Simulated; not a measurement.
# O2H2Li2, a composed functional: a self-consistent calculation at fixed positions

Program: an electronic-structure code (development build), plane waves with its own PAW datasets. The cell matches entry 9008958 of the Crystallography Open Database, at 0.980 times its volume per atom.

## Input

Lengths are in Å, energies in eV and positions fractional. Keys for the starting density, mixing and convergence are left out.

```yaml
crystal:
  lattice:
    - [3.522529, 0.0, 0.0]
    - [0.0, 3.522529, 0.0]
    - [0.0, 0.0, 4.305313]
  atoms:
    - { symbol: O, position: [0.0, 0.5, 0.1941] }
    - { symbol: O, position: [0.5, 0.0, 0.8059] }
    - { symbol: H, position: [0.0, 0.5, 0.4072] }
    - { symbol: H, position: [0.5, 0.0, 0.5928] }
    - { symbol: Li, position: [0.0, 0.0, 0.0] }
    - { symbol: Li, position: [0.5, 0.5, 0.0] }
kpoints:
  mp_grid: { grid: [3, 3, 3], shift: [0, 0, 0] }
magnetization:
  spin_polarized: false
scf:
  occupations: { method: fermi_dirac }
hamiltonian:
  pseudopotentials: { kind: paw }
  xc:
    exchange: pbe
    correlation: pbe
    exx: { coeff: 0.488, omega: 0.232 }
basis:
  ecutwfc: 420
```

## Result

The hybrid ran on the mesh above. Its free energy and density were then corrected to a 5×5×4 mesh, by adding the change that a PBE run showed between the two meshes.

- Free energy: -1580.1864 eV per cell, -263.3644 eV per atom (its zero depends on the PAW datasets)
- Valence electrons: 20
- k-points at the start of the run: 6
- Spin: not polarised

Electrons near each atom are the smooth valence density's integral over a sphere (radii in Å: O 0.95, H 0.66, Li 1.40). The spheres may overlap, only waves up to 11 Å⁻¹ are summed, and the values aren't ionic charges.

| Atom | Electrons |
|---|---|
| O 1 | 5.98 |
| O 2 | 5.98 |
| H 3 | 1.21 |
| H 4 | 1.21 |
| Li 5 | 3.81 |
| Li 6 | 3.81 |

Long-wave Fourier components of the smooth valence density, as its integral over the cell times exp(-iG·r), in electrons:

| h k l | d, Å | Re | Im |
|---|---|---|---|
| 0 0 1 | 4.305 | 7.16 | 0.00 |
| 0 1 1 | 2.726 | 0.00 | 8.75 |
| 0 1 -1 | 2.726 | 0.00 | -8.75 |
| 1 0 1 | 2.726 | 0.00 | -8.75 |
| 1 0 -1 | 2.726 | 0.00 | 8.75 |
| 1 1 0 | 2.491 | -5.32 | 0.00 |
| 1 -1 0 | 2.491 | -5.32 | 0.00 |
| 1 1 1 | 2.156 | 1.44 | 0.00 |
| 1 1 -1 | 2.156 | 1.44 | 0.00 |
| 1 -1 1 | 2.156 | 1.44 | 0.00 |
| 1 -1 -1 | 2.156 | 1.44 | 0.00 |
| 0 0 2 | 2.153 | -1.81 | 0.00 |
| 0 1 2 | 1.837 | 0.00 | 2.94 |
| 0 1 -2 | 1.837 | 0.00 | -2.94 |

This state isn't known to be the ground state.
